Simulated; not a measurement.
# SBi2O2, PBE: a self-consistent calculation at fixed positions

Program: an electronic-structure code (development build), plane waves with its own PAW datasets. The cell is a known structure type with other elements put in, then strained and with its atoms displaced. It was generated, and needn't be a real material.

## Input

Lengths are in Å, energies in eV and positions fractional. Keys for the starting density, mixing and convergence are left out.

```yaml
crystal:
  lattice:
    - [0.027305, 3.733145, 0.008169]
    - [3.770501, 0.027305, -0.022242]
    - [1.93381, 1.867405, -5.940633]
  atoms:
    - { symbol: S, position: [0.038174, 0.966826, 0.986486] }
    - { symbol: Bi, position: [0.365467, 0.344483, 0.314493] }
    - { symbol: Bi, position: [0.6838, 0.658194, 0.71743] }
    - { symbol: O, position: [0.479342, 0.021338, 0.992053] }
    - { symbol: O, position: [0.943056, 0.493383, 0.000172] }
kpoints:
  mp_grid: { grid: [5, 5, 3], shift: [0.5, 0.5, 0.0] }
magnetization:
  spin_polarized: false
scf:
  occupations: { method: fermi_dirac }
  lower_state_search: "off"
hamiltonian:
  pseudopotentials: { kind: paw }
  xc: pbe
basis:
  ecutwfc: 420
```

## Result

- Free energy: -26823.9603 eV per cell, -5364.7921 eV per atom (its zero depends on the PAW datasets)
- Energy extrapolated to zero smearing: -26823.9301 eV per cell
- Valence electrons: 48
- k-points at the start of the run: 38
- Spin: not polarised

Electrons near each atom are the smooth valence density's integral over a sphere (radii in Å: S 1.32, Bi 1.40, O 0.95). The spheres may overlap, only waves up to 11 Å⁻¹ are summed, and the values aren't ionic charges.

| Atom | Electrons |
|---|---|
| S 1 | 6.16 |
| Bi 2 | 12.68 |
| Bi 3 | 12.74 |
| O 4 | 5.78 |
| O 5 | 5.74 |

Long-wave Fourier components of the smooth valence density, as the integral over the cell of the density times exp(-iG·r), in electrons:

| h k l | d, Å | Re | Im |
|---|---|---|---|
| 0 0 1 | 5.933 | 8.33 | 1.38 |
| 0 1 1 | 3.605 | -8.48 | 1.59 |
| 0 1 0 | 3.581 | -7.03 | -0.12 |
| 1 0 0 | 3.565 | -6.92 | 1.85 |
| 1 0 1 | 3.556 | -8.40 | 3.34 |
| 0 0 2 | 2.967 | -1.51 | 3.32 |
| 0 1 2 | 2.745 | 14.8 | -2.33 |
| 1 0 -1 | 2.721 | 15.1 | -0.20 |
| 0 1 -1 | 2.713 | 15.3 | 0.50 |
| 1 0 2 | 2.709 | 13.9 | -4.06 |
| 1 1 1 | 2.672 | 7.42 | -5.16 |
| 1 -1 0 | 2.633 | 7.45 | -5.06 |
| 1 1 2 | 2.441 | -7.75 | -0.69 |
| 1 1 0 | 2.432 | -10.3 | -0.68 |

This state isn't known to be the ground state.
